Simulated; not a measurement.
# Pb4Lu2, PBE: a self-consistent calculation at fixed positions

Program: an electronic-structure code (development build), plane waves with its own PAW datasets. The cell is disordered. It was generated, and needn't be a real material.

## Input

Lengths are in Å, energies in eV and positions fractional. Keys for the starting density, mixing and convergence are left out.

```yaml
crystal:
  lattice:
    - [5.763326, 0.163782, -0.020708]
    - [-0.202544, 5.861501, -1.167482]
    - [-0.295017, -0.596855, 5.674573]
  atoms:
    - { symbol: Pb, position: [0.810359, 0.333104, 0.754931] }
    - { symbol: Pb, position: [0.18198, 0.923204, 0.57433] }
    - { symbol: Pb, position: [0.306104, 0.474557, 0.719427] }
    - { symbol: Pb, position: [0.655199, 0.442909, 0.303195] }
    - { symbol: Lu, position: [0.149177, 0.202915, 0.156328] }
    - { symbol: Lu, position: [0.645257, 0.873657, 0.08122] }
kpoints:
  mp_grid: { grid: [3, 3, 4], shift: [0.0, 0.0, 0.0] }
magnetization:
  spin_polarized: false
scf:
  occupations: { method: fermi_dirac }
  lower_state_search: "off"
hamiltonian:
  pseudopotentials: { kind: paw }
  xc: pbe
basis:
  ecutwfc: 420
```

## Result

- Free energy: -77089.5235 eV per cell, -12848.2539 eV per atom (its zero depends on the PAW datasets)
- Energy extrapolated to zero smearing: -77089.4510 eV per cell
- Valence electrons: 106
- k-points at the start of the run: 19
- Spin: not polarised

Electrons near each atom are the smooth valence density's integral over a sphere (radii in Å: Pb 1.40, Lu 1.40). The spheres may overlap, only waves up to 11 Å⁻¹ are summed, and the values aren't ionic charges.

| Atom | Electrons |
|---|---|
| Pb 1 | 12.13 |
| Pb 2 | 12.01 |
| Pb 3 | 12.15 |
| Pb 4 | 12.15 |
| Lu 5 | 22.79 |
| Lu 6 | 22.70 |

Long-wave Fourier components of the smooth valence density, as its integral over the cell times exp(-iG·r), in electrons:

| h k l | d, Å | Re | Im |
|---|---|---|---|
| 1 0 0 | 5.754 | -1.82 | -1.43 |
| 0 1 0 | 5.713 | 4.13 | -15.9 |
| 0 0 1 | 5.449 | 15.4 | -11.9 |
| 0 1 -1 | 4.696 | 17.1 | 12.9 |
| 1 -1 0 | 4.103 | 18.3 | 14.1 |
| 1 0 -1 | 4.086 | -11.0 | 8.59 |
| 1 1 0 | 4.008 | -8.04 | -23.0 |
| 1 0 1 | 3.839 | 0.56 | 14.9 |
| 1 1 -1 | 3.702 | -16.0 | -24.0 |
| 1 -1 1 | 3.578 | 14.4 | 6.18 |
| 0 1 1 | 3.465 | 7.45 | -13.2 |
| 1 -1 -1 | 3.042 | 5.78 | 46.4 |
| 0 2 -1 | 2.908 | -8.55 | -9.45 |
| 1 1 1 | 2.900 | -40.6 | 17.4 |

This state isn't known to be the ground state.
